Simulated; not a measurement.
# Te2Sn2U2, PBE: a self-consistent calculation at fixed positions

Program: an electronic-structure code (development build), plane waves with its own PAW datasets. The cell matches entry 1537527 of the Crystallography Open Database, at 1.008 times its volume per atom.

## Input

Lengths are in Å, energies in eV and positions fractional. Keys for the starting density, mixing and convergence are left out.

```yaml
crystal:
  lattice:
    - [4.271384, 0.0, 0.0]
    - [0.0, 4.271384, 0.0]
    - [0.0, 0.0, 9.156562]
  atoms:
    - { symbol: Te, position: [0.0, 0.5, 0.6287] }
    - { symbol: Te, position: [0.5, 0.0, 0.3713] }
    - { symbol: Sn, position: [0.0, 0.0, 0.0] }
    - { symbol: Sn, position: [0.5, 0.5, 0.0] }
    - { symbol: U, position: [0.0, 0.5, 0.2734] }
    - { symbol: U, position: [0.5, 0.0, 0.7266] }
kpoints:
  mp_grid: { grid: [4, 4, 2], shift: [0.0, 0.0, 0.0] }
magnetization:
  spin_polarized: false
scf:
  occupations: { method: fermi_dirac }
  lower_state_search: "off"
hamiltonian:
  pseudopotentials: { kind: paw }
  xc: pbe
basis:
  ecutwfc: 420
```

## Result

- Free energy: -54191.4318 eV per cell, -9031.9053 eV per atom (its zero depends on the PAW datasets)
- Energy extrapolated to zero smearing: -54191.0531 eV per cell
- Valence electrons: 88
- k-points at the start of the run: 12
- Spin: not polarised

Electrons near each atom are the smooth valence density's integral over a sphere (radii in Å: Te 1.40, Sn 1.40, U 1.40). The spheres may overlap, only waves up to 11 Å⁻¹ are summed, and the values aren't ionic charges.

| Atom | Electrons |
|---|---|
| Te 1 | 14.21 |
| Te 2 | 14.21 |
| Sn 3 | 12.34 |
| Sn 4 | 12.34 |
| U 5 | 10.83 |
| U 6 | 10.83 |

Long-wave Fourier components of the smooth valence density, as the integral over the cell of the density times exp(-iG·r), in electrons:

| h k l | d, Å | Re | Im |
|---|---|---|---|
| 0 0 1 | 9.157 | 1.86 | 0.00 |
| 0 0 2 | 4.578 | 3.07 | 0.00 |
| 0 1 1 | 3.871 | 0.00 | -1.25 |
| 0 1 -1 | 3.871 | 0.00 | 1.25 |
| 1 0 1 | 3.871 | 0.00 | 1.25 |
| 1 0 -1 | 3.871 | 0.00 | -1.25 |
| 0 1 2 | 3.123 | 0.00 | 16.2 |
| 0 1 -2 | 3.123 | 0.00 | -16.2 |
| 1 0 2 | 3.123 | 0.00 | -16.2 |
| 1 0 -2 | 3.123 | 0.00 | 16.2 |
| 0 0 3 | 3.052 | 35.5 | 0.00 |
| 1 1 0 | 3.020 | -13.3 | 0.00 |
| 1 -1 0 | 3.020 | -13.3 | 0.00 |
| 1 1 1 | 2.868 | 29.6 | 0.00 |

This state isn't known to be the ground state.
